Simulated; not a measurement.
# Er2, PBE +U: a self-consistent calculation at fixed positions

Program: an electronic-structure code (development build), plane waves with its own PAW datasets. The cell is a known structure type with other elements put in, then strained and with its atoms displaced. It was generated, and needn't be a real material.

## Input

Lengths are in Å, energies in eV and positions fractional. Keys for the starting density, mixing and convergence are left out.

```yaml
crystal:
  lattice:
    - [1.706296, 3.00108, -0.106167]
    - [-1.842417, 3.07967, -0.040783]
    - [-0.102644, -0.133188, 5.825147]
  atoms:
    - { symbol: Er, position: [0.26893, 0.332273, 0.30518], spin: 3.0 }
    - { symbol: Er, position: [0.503655, 0.67408, 0.755839], spin: -3.0 }
kpoints:
  mp_grid: { grid: [6, 6, 3], shift: [0.5, 0.5, 0.0] }
magnetization:
  spin_polarized: true
scf:
  occupations: { method: fermi_dirac }
hamiltonian:
  pseudopotentials: { kind: paw }
  xc: pbe
  hubbard:
    projectors: all-electron-ortho-atomic
    sites: [{ species: Er, l: f, u_eff: 4.03 }]
basis:
  ecutwfc: 420
```

## Result

- Free energy: -24173.0442 eV per cell, -12086.5221 eV per atom (its zero depends on the PAW datasets)
- Energy extrapolated to zero smearing: -24172.9532 eV per cell
- Valence electrons: 44
- k-points at the start of the run: 54
- Spin: collinear
- Total spin moment of the cell: about 0.0 μB

Electrons near each atom are the smooth valence density's integral over a sphere (radii in Å: Er 1.40). The spheres may overlap, only waves up to 11 Å⁻¹ are summed, and the values aren't ionic charges. The spin moments are the program's own, from other spheres that don't overlap.

| Atom | Electrons | Spin moment, μB |
|---|---|---|
| Er 1 | 19.92 | 2.74 |
| Er 2 | 19.92 | -2.74 |

Long-wave Fourier components of the smooth valence density, as its integral over the cell times exp(-iG·r), in electrons:

| h k l | d, Å | Re | Im |
|---|---|---|---|
| 0 0 1 | 5.817 | -5.87 | 1.14 |
| 0 1 0 | 3.124 | -14.1 | 0.28 |
| 1 1 0 | 3.035 | -5.30 | -4.41 |
| 1 0 0 | 3.002 | -16.1 | -14.0 |
| 0 0 2 | 2.909 | -24.9 | 10.0 |
| 0 1 1 | 2.762 | -21.1 | 4.54 |
| 1 1 -1 | 2.746 | -15.8 | -19.4 |
| 0 1 -1 | 2.743 | 25.2 | 4.37 |
| 1 0 -1 | 2.730 | 13.0 | 16.6 |
| 1 1 1 | 2.639 | 23.0 | 12.7 |
| 1 0 1 | 2.609 | -12.5 | -7.20 |
| 1 1 -2 | 2.153 | 5.47 | 10.2 |
| 1 0 -2 | 2.150 | 5.09 | 9.95 |
| 0 1 2 | 2.138 | 14.6 | -6.23 |

This state isn't known to be the ground state. An open f shell has many self-consistent states, and a run often ends in a higher one.
